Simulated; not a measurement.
# Ge2H8, r2SCAN: a self-consistent calculation at fixed positions

Program: an electronic-structure code (development build), plane waves with its own PAW datasets. The cell is a known structure type with other elements put in, at an estimated volume. It was generated, and needn't be a real material.

## Input

Lengths are in Å, energies in eV and positions fractional. Keys for the starting density, mixing and convergence are left out.

```yaml
crystal:
  lattice:
    - [0.0, 4.265486, 0.0]
    - [4.162044, -2.132743, 0.0]
    - [-0.143692, 2.132743, -7.164085]
  atoms:
    - { symbol: Ge, position: [0.9258, 0.75, 0.75] }
    - { symbol: Ge, position: [0.0742, 0.25, 0.25] }
    - { symbol: H, position: [0.9698, 0.4509, 0.8035] }
    - { symbol: H, position: [0.3224, 0.0491, 0.6965] }
    - { symbol: H, position: [0.0302, 0.5491, 0.1965] }
    - { symbol: H, position: [0.6776, 0.9509, 0.3035] }
    - { symbol: H, position: [0.7493, 0.6467, 0.5765] }
    - { symbol: H, position: [0.6791, 0.8533, 0.9235] }
    - { symbol: H, position: [0.2507, 0.3533, 0.4235] }
    - { symbol: H, position: [0.3209, 0.1467, 0.0765] }
kpoints:
  mp_grid: { grid: [5, 4, 3], shift: [0.5, 0.5, 0.5] }
magnetization:
  spin_polarized: false
scf:
  occupations: { method: fermi_dirac }
  lower_state_search: "off"
hamiltonian:
  pseudopotentials: { kind: paw }
  xc: r2scan
basis:
  ecutwfc: 500
```

## Result

- Free energy: -8731.9837 eV per cell, -873.1984 eV per atom (its zero depends on the PAW datasets)
- Energy extrapolated to zero smearing: -8731.9837 eV per cell
- Valence electrons: 36
- k-points at the start of the run: 30
- Spin: not polarised

Electrons near each atom are the smooth valence density's integral over a sphere (radii in Å: Ge 1.40, H 0.66). The spheres may overlap, only waves up to 11 Å⁻¹ are summed, and the values aren't ionic charges.

| Atom | Electrons |
|---|---|
| Ge 1 | 13.35 |
| Ge 2 | 13.35 |
| H 3 | 0.65 |
| H 4 | 0.65 |
| H 5 | 0.65 |
| H 6 | 0.65 |
| H 7 | 0.66 |
| H 8 | 0.66 |
| H 9 | 0.66 |
| H 10 | 0.66 |

Long-wave Fourier components of the smooth valence density, as the integral over the cell of the density times exp(-iG·r), in electrons:

| h k l | d, Å | Re | Im |
|---|---|---|---|
| 1 0 0 | 3.678 | 19.3 | 0.00 |
| 1 -1 1 | 3.678 | 19.3 | 0.00 |
| 1 0 1 | 3.661 | -9.76 | 0.00 |
| 1 -1 0 | 3.661 | 9.76 | 0.00 |
| 0 1 -1 | 3.630 | 22.2 | 0.00 |
| 0 0 2 | 3.582 | -21.8 | 0.00 |
| 0 1 1 | 3.567 | -20.8 | 0.00 |
| 1 0 -1 | 2.985 | 9.04 | 0.00 |
| 1 -1 2 | 2.985 | -9.04 | 0.00 |
| 1 0 2 | 2.958 | -18.8 | 0.00 |
| 1 -1 -1 | 2.958 | -18.8 | 0.00 |
| 1 1 0 | 2.302 | -11.0 | 0.00 |
| 1 -2 1 | 2.302 | 11.0 | 0.00 |
| 1 0 -2 | 2.297 | -14.6 | 0.00 |

This state isn't known to be the ground state.
